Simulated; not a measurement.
# SrF2, r2SCAN: a self-consistent calculation at fixed positions

Program: an electronic-structure code (development build), plane waves with its own PAW datasets. The cell is a slab in vacuum. It was generated, and needn't be a real material.

## Input

Lengths are in Å, energies in eV and positions fractional. Keys for the starting density, mixing and convergence are left out.

```yaml
crystal:
  lattice:
    - [4.057907, 0.0, 0.0]
    - [1.981179, -3.488997, 0.0]
    - [0.0, 0.0, 14.579526]
  atoms:
    - { symbol: Sr, position: [0.225366, 0.122865, 0.131513] }
    - { symbol: F, position: [0.538994, 0.520058, 0.179558] }
    - { symbol: F, position: [0.839571, 0.854692, 0.053328] }
kpoints:
  mp_grid: { grid: [5, 5, 1], shift: [0.5, 0.0, 0.0] }
magnetization:
  spin_polarized: false
scf:
  occupations: { method: fermi_dirac }
  lower_state_search: "off"
hamiltonian:
  pseudopotentials: { kind: paw }
  xc: r2scan
basis:
  ecutwfc: 500
```

## Result

- Free energy: -5180.4369 eV per cell, -1726.8123 eV per atom (its zero depends on the PAW datasets)
- Energy extrapolated to zero smearing: -5180.4369 eV per cell
- Valence electrons: 24
- k-points at the start of the run: 13
- Spin: not polarised

Electrons near each atom are the smooth valence density's integral over a sphere (radii in Å: Sr 1.40, F 0.96). The spheres may overlap, only waves up to 11 Å⁻¹ are summed, and the values aren't ionic charges.

| Atom | Electrons |
|---|---|
| Sr 1 | 8.04 |
| F 2 | 6.76 |
| F 3 | 6.71 |

Long-wave Fourier components of the smooth valence density, as its integral over the cell times exp(-iG·r), in electrons:

| h k l | d, Å | Re | Im |
|---|---|---|---|
| 0 0 1 | 14.579 | 16.1 | -15.5 |
| 0 0 2 | 7.290 | 0.43 | -17.9 |
| 0 0 3 | 4.860 | -8.37 | -8.28 |
| 0 0 4 | 3.645 | -5.52 | 1.00 |
| 1 0 0 | 3.529 | -1.80 | 1.20 |
| 0 1 0 | 3.489 | 1.57 | 1.75 |
| 1 1 0 | 3.487 | 0.42 | -0.94 |
| 1 0 1 | 3.430 | 0.19 | 5.44 |
| 1 0 -1 | 3.430 | 2.01 | -1.76 |
| 0 1 1 | 3.393 | 2.99 | 3.64 |
| 0 1 -1 | 3.393 | 3.98 | 0.90 |
| 1 1 1 | 3.391 | -4.93 | -0.65 |
| 1 1 -1 | 3.391 | 1.66 | 3.55 |
| 1 0 2 | 3.176 | 5.12 | 5.00 |

This state isn't known to be the ground state.
